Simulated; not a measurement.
# Pb2Tl4Hf2Se8, a composed functional: a self-consistent calculation at fixed positions

Program: an electronic-structure code (development build), plane waves with its own PAW datasets. The cell is a slab in vacuum. It was generated, and needn't be a real material.

## Input

Lengths are in Å, energies in eV and positions fractional. Keys for the starting density, mixing and convergence are left out.

```yaml
crystal:
  lattice:
    - [8.946708, 0.0, 0.0]
    - [-4.156849, -7.501931, 0.0]
    - [0.0, 0.0, 19.458316]
  atoms:
    - { symbol: Pb, position: [0.118515, 0.705962, 0.125029] }
    - { symbol: Pb, position: [0.222764, 0.528535, 0.303372] }
    - { symbol: Tl, position: [0.580805, 0.660988, 0.133087] }
    - { symbol: Tl, position: [0.60967, 0.208374, 0.1217] }
    - { symbol: Tl, position: [0.741577, 0.497563, 0.284357] }
    - { symbol: Tl, position: [0.725234, 0.023196, 0.293357] }
    - { symbol: Hf, position: [0.128266, 0.206383, 0.121767] }
    - { symbol: Hf, position: [0.226774, 0.022544, 0.289322] }
    - { symbol: Se, position: [0.344489, 0.302483, 0.201073] }
    - { symbol: Se, position: [0.819356, 0.018137, 0.034635] }
    - { symbol: Se, position: [0.006742, 0.905216, 0.206758] }
    - { symbol: Se, position: [0.241457, 0.009829, 0.045773] }
    - { symbol: Se, position: [0.293048, 0.500399, 0.062754] }
    - { symbol: Se, position: [0.947864, 0.35278, 0.192569] }
    - { symbol: Se, position: [0.800649, 0.52953, 0.041012] }
    - { symbol: Se, position: [0.399076, 0.876303, 0.199208] }
kpoints:
  mp_grid: { grid: [3, 3, 1], shift: [0.0, 0.5, 0.0] }
magnetization:
  spin_polarized: false
scf:
  occupations: { method: gaussian, width: 0.0524 }
  lower_state_search: "off"
hamiltonian:
  pseudopotentials: { kind: paw }
  xc: { exchange: { rpw86: 0.17, b88: 0.83 }, correlation: pbe }
basis:
  ecutwfc: 420
```

## Result

- Free energy: -145287.9483 eV per cell, -9080.4968 eV per atom (its zero depends on the PAW datasets)
- Energy extrapolated to zero smearing: -145287.9376 eV per cell
- Valence electrons: 260
- k-points at the start of the run: 5
- Spin: not polarised

Electrons near each atom are the smooth valence density's integral over a sphere (radii in Å: Pb 1.40, Tl 1.40, Hf 1.40, Se 1.40). The spheres may overlap, only waves up to 11 Å⁻¹ are summed, and the values aren't ionic charges.

| Atom | Electrons |
|---|---|
| Pb 1 | 12.01 |
| Pb 2 | 11.84 |
| Tl 3 | 11.24 |
| Tl 4 | 11.17 |
| Tl 5 | 11.12 |
| Tl 6 | 11.15 |
| Hf 7 | 24.05 |
| Hf 8 | 23.86 |
| Se 9 | 15.29 |
| Se 10 | 14.70 |
| Se 11 | 15.21 |
| Se 12 | 14.90 |
| Se 13 | 15.07 |
| Se 14 | 14.95 |
| Se 15 | 14.75 |
| Se 16 | 14.95 |

Long-wave Fourier components of the smooth valence density, as its integral over the cell times exp(-iG·r), in electrons:

| h k l | d, Å | Re | Im |
|---|---|---|---|
| 0 0 1 | 19.458 | 110 | -186 |
| 0 0 2 | 9.729 | -51.3 | -100 |
| 1 0 0 | 7.826 | 26.6 | -44.6 |
| 1 -1 0 | 7.541 | 18.6 | -11.4 |
| 0 1 0 | 7.502 | 20.7 | -22.5 |
| 1 0 1 | 7.261 | -25.7 | -27.4 |
| 1 0 -1 | 7.261 | 55.0 | 6.23 |
| 1 -1 1 | 7.031 | 4.10 | -7.67 |
| 1 -1 -1 | 7.031 | 25.7 | 12.5 |
| 0 1 1 | 7.000 | -16.5 | -29.6 |
| 0 1 -1 | 7.000 | 18.1 | 5.78 |
| 0 0 3 | 6.486 | -9.68 | -10.1 |
| 1 0 2 | 6.098 | -19.7 | 12.5 |
| 1 0 -2 | 6.098 | 18.6 | 37.1 |

This state isn't known to be the ground state.
